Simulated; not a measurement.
# F6AgYRb2, PBE: a self-consistent calculation at fixed positions

Program: an electronic-structure code (development build), plane waves with its own PAW datasets. The cell is a known structure type with other elements put in, at an estimated volume. It was generated, and needn't be a real material.

## Input

Lengths are in Å, energies in eV and positions fractional. Keys for the starting density, mixing and convergence are left out.

```yaml
crystal:
  lattice:
    - [0.0, 4.403928, 4.403928]
    - [4.403928, 0.0, 4.403928]
    - [4.403928, 4.403928, 0.0]
  atoms:
    - { symbol: F, position: [0.756, 0.244, 0.244] }
    - { symbol: F, position: [0.244, 0.756, 0.244] }
    - { symbol: F, position: [0.244, 0.756, 0.756] }
    - { symbol: F, position: [0.756, 0.244, 0.756] }
    - { symbol: F, position: [0.244, 0.244, 0.756] }
    - { symbol: F, position: [0.756, 0.756, 0.244] }
    - { symbol: Ag, position: [0.5, 0.5, 0.5] }
    - { symbol: "Y", position: [0.0, 0.0, 0.0] }
    - { symbol: Rb, position: [0.25, 0.25, 0.25] }
    - { symbol: Rb, position: [0.75, 0.75, 0.75] }
kpoints:
  mp_grid: { grid: [4, 4, 4], shift: [0.0, 0.0, 0.0] }
magnetization:
  spin_polarized: false
scf:
  occupations: { method: gaussian, width: 0.017 }
  lower_state_search: "off"
hamiltonian:
  pseudopotentials: { kind: paw }
  xc: pbe
basis:
  ecutwfc: 420
```

## Result

- Free energy: -22836.0770 eV per cell, -2283.6077 eV per atom (its zero depends on the PAW datasets)
- Energy extrapolated to zero smearing: -22836.0770 eV per cell
- Valence electrons: 90
- k-points at the start of the run: 8
- Spin: not polarised

Electrons near each atom are the smooth valence density's integral over a sphere (radii in Å: F 0.96, Ag 1.40, Y 1.40, Rb 1.40). The spheres may overlap, only waves up to 11 Å⁻¹ are summed, and the values aren't ionic charges.

| Atom | Electrons |
|---|---|
| F 1 | 6.73 |
| F 2 | 6.73 |
| F 3 | 6.73 |
| F 4 | 6.73 |
| F 5 | 6.73 |
| F 6 | 6.73 |
| Ag 7 | 18.10 |
| Y 8 | 9.21 |
| Rb 9 | 7.46 |
| Rb 10 | 7.46 |

Long-wave Fourier components of the smooth valence density, as its integral over the cell times exp(-iG·r), in electrons:

| h k l | d, Å | Re | Im |
|---|---|---|---|
| 0 0 1 | 5.085 | -6.83 | 0.00 |
| 0 1 0 | 5.085 | -6.83 | 0.00 |
| 1 0 0 | 5.085 | -6.83 | 0.00 |
| 1 1 1 | 5.085 | -6.83 | 0.00 |
| 0 1 1 | 4.404 | 23.6 | 0.00 |
| 1 0 1 | 4.404 | 23.6 | 0.00 |
| 1 1 0 | 4.404 | 23.6 | 0.00 |
| 0 1 -1 | 3.114 | 16.1 | 0.00 |
| 1 0 -1 | 3.114 | 16.1 | 0.00 |
| 1 1 2 | 3.114 | 16.1 | 0.00 |
| 1 2 1 | 3.114 | 16.1 | 0.00 |
| 1 -1 0 | 3.114 | 16.1 | 0.00 |
| 2 1 1 | 3.114 | 16.1 | 0.00 |
| 0 1 2 | 2.656 | -7.39 | 0.00 |

This state isn't known to be the ground state.
